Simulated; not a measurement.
# P2GdNi2, PBE: a self-consistent calculation at fixed positions

Program: an electronic-structure code (development build), plane waves with its own PAW datasets. The cell is a known structure type with other elements put in, at an estimated volume. It was generated, and needn't be a real material.

## Input

Lengths are in Å, energies in eV and positions fractional. Keys for the starting density, mixing and convergence are left out.

```yaml
crystal:
  lattice:
    - [0.0, 4.01924684, 0.0]
    - [4.01924684, 0.0, 0.0]
    - [2.00962291, 2.00962291, -4.83071895]
  atoms:
    - { symbol: P, position: [0.376, 0.376, 0.248] }
    - { symbol: P, position: [0.624, 0.624, 0.752] }
    - { symbol: Gd, position: [0.0, 0.0, 0.0] }
    - { symbol: Ni, position: [0.75, 0.25, 0.5] }
    - { symbol: Ni, position: [0.25, 0.75, 0.5] }
kpoints:
  mp_grid: { grid: [5, 5, 4], shift: [0.5, 0.5, 0.0] }
magnetization:
  spin_polarized: true
scf:
  occupations: { method: fermi_dirac }
hamiltonian:
  pseudopotentials: { kind: paw }
  xc: pbe
basis:
  ecutwfc: 420
```

## Result

- Free energy: -22528.0022 eV per cell, -4505.6004 eV per atom (its zero depends on the PAW datasets)
- Energy extrapolated to zero smearing: -22527.9654 eV per cell
- Valence electrons: 64
- k-points at the start of the run: 33
- Spin: collinear
- Total spin moment of the cell: about 6.9 μB

Electrons near each atom are the smooth valence density's integral over a sphere (radii in Å: P 1.39, Gd 1.40, Ni 1.38). The spheres may overlap, only waves up to 11 Å⁻¹ are summed, and the values aren't ionic charges. The spin moments are the program's own, from other spheres that don't overlap.

| Atom | Electrons | Spin moment, μB |
|---|---|---|
| P 1 | 4.78 | -0.02 |
| P 2 | 4.78 | -0.02 |
| Gd 3 | 15.74 | 6.90 |
| Ni 4 | 17.82 | -0.02 |
| Ni 5 | 17.82 | -0.02 |

Long-wave Fourier components of the smooth valence density, as its integral over the cell times exp(-iG·r), in electrons:

| h k l | d, Å | Re | Im |
|---|---|---|---|
| 0 0 1 | 4.831 | -17.9 | 0.00 |
| 0 1 0 | 3.711 | 8.59 | 0.00 |
| 0 1 1 | 3.711 | 8.58 | 0.00 |
| 1 0 0 | 3.711 | 8.59 | 0.00 |
| 1 0 1 | 3.711 | 8.58 | 0.00 |
| 1 1 1 | 2.842 | -13.6 | 0.00 |
| 1 -1 0 | 2.842 | -13.6 | 0.00 |
| 1 0 -1 | 2.513 | 10.2 | 0.00 |
| 0 1 2 | 2.513 | 10.2 | 0.00 |
| 0 1 -1 | 2.513 | 10.2 | 0.00 |
| 1 0 2 | 2.513 | 10.2 | 0.00 |
| 1 1 2 | 2.450 | 32.8 | 0.00 |
| 1 -1 -1 | 2.450 | 32.8 | 0.00 |
| 1 1 0 | 2.450 | 32.8 | 0.00 |

This state isn't known to be the ground state.
